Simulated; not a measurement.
# Pt4Si4, PBE: a self-consistent calculation at fixed positions

Program: an electronic-structure code (development build), plane waves with its own PAW datasets. The cell matches entry 9008940 of the Crystallography Open Database, at 1.035 times its volume per atom.

## Input

Lengths are in Å, energies in eV and positions fractional. Keys for the starting density, mixing and convergence are left out.

```yaml
crystal:
  lattice:
    - [6.000429, 0.0, 0.0]
    - [0.0, 5.659541, 0.0]
    - [0.0, 0.0, 3.644563]
  atoms:
    - { symbol: Pt, position: [0.195, 0.01, 0.25] }
    - { symbol: Pt, position: [0.805, 0.99, 0.75] }
    - { symbol: Pt, position: [0.695, 0.49, 0.75] }
    - { symbol: Pt, position: [0.305, 0.51, 0.25] }
    - { symbol: Si, position: [0.59, 0.195, 0.25] }
    - { symbol: Si, position: [0.41, 0.805, 0.75] }
    - { symbol: Si, position: [0.09, 0.305, 0.75] }
    - { symbol: Si, position: [0.91, 0.695, 0.25] }
kpoints:
  mp_grid: { grid: [3, 3, 5], shift: [0.5, 0.0, 0.0] }
magnetization:
  spin_polarized: false
scf:
  occupations: { method: gaussian, width: 0.0193 }
  lower_state_search: "off"
hamiltonian:
  pseudopotentials: { kind: paw }
  xc: pbe
basis:
  ecutwfc: 420
```

## Result

- Free energy: -52640.3973 eV per cell, -6580.0497 eV per atom (its zero depends on the PAW datasets)
- Energy extrapolated to zero smearing: -52640.3973 eV per cell
- Valence electrons: 88
- k-points at the start of the run: 12
- Spin: not polarised

Electrons near each atom are the smooth valence density's integral over a sphere (radii in Å: Pt 1.40, Si 1.40). The spheres may overlap, only waves up to 11 Å⁻¹ are summed, and the values aren't ionic charges.

| Atom | Electrons |
|---|---|
| Pt 1 | 17.23 |
| Pt 2 | 17.23 |
| Pt 3 | 17.23 |
| Pt 4 | 17.23 |
| Si 5 | 3.60 |
| Si 6 | 3.60 |
| Si 7 | 3.60 |
| Si 8 | 3.60 |

Long-wave Fourier components of the smooth valence density, as its integral over the cell times exp(-iG·r), in electrons:

| h k l | d, Å | Re | Im |
|---|---|---|---|
| 1 1 0 | 4.117 | 16.1 | 0.00 |
| 1 -1 0 | 4.117 | 16.1 | 0.00 |
| 1 0 1 | 3.115 | -39.7 | 0.00 |
| 1 0 -1 | 3.115 | 39.7 | 0.00 |
| 2 0 0 | 3.000 | -31.7 | 0.00 |
| 0 2 0 | 2.830 | 38.0 | 0.00 |
| 1 1 1 | 2.729 | 1.51 | 0.00 |
| 1 1 -1 | 2.729 | -1.51 | 0.00 |
| 1 -1 1 | 2.729 | -1.51 | 0.00 |
| 1 -1 -1 | 2.729 | 1.51 | 0.00 |
| 2 1 0 | 2.651 | -3.77 | 0.00 |
| 2 -1 0 | 2.651 | 3.77 | 0.00 |
| 1 2 0 | 2.559 | -3.51 | 0.00 |
| 1 -2 0 | 2.559 | 3.51 | 0.00 |

This state isn't known to be the ground state.
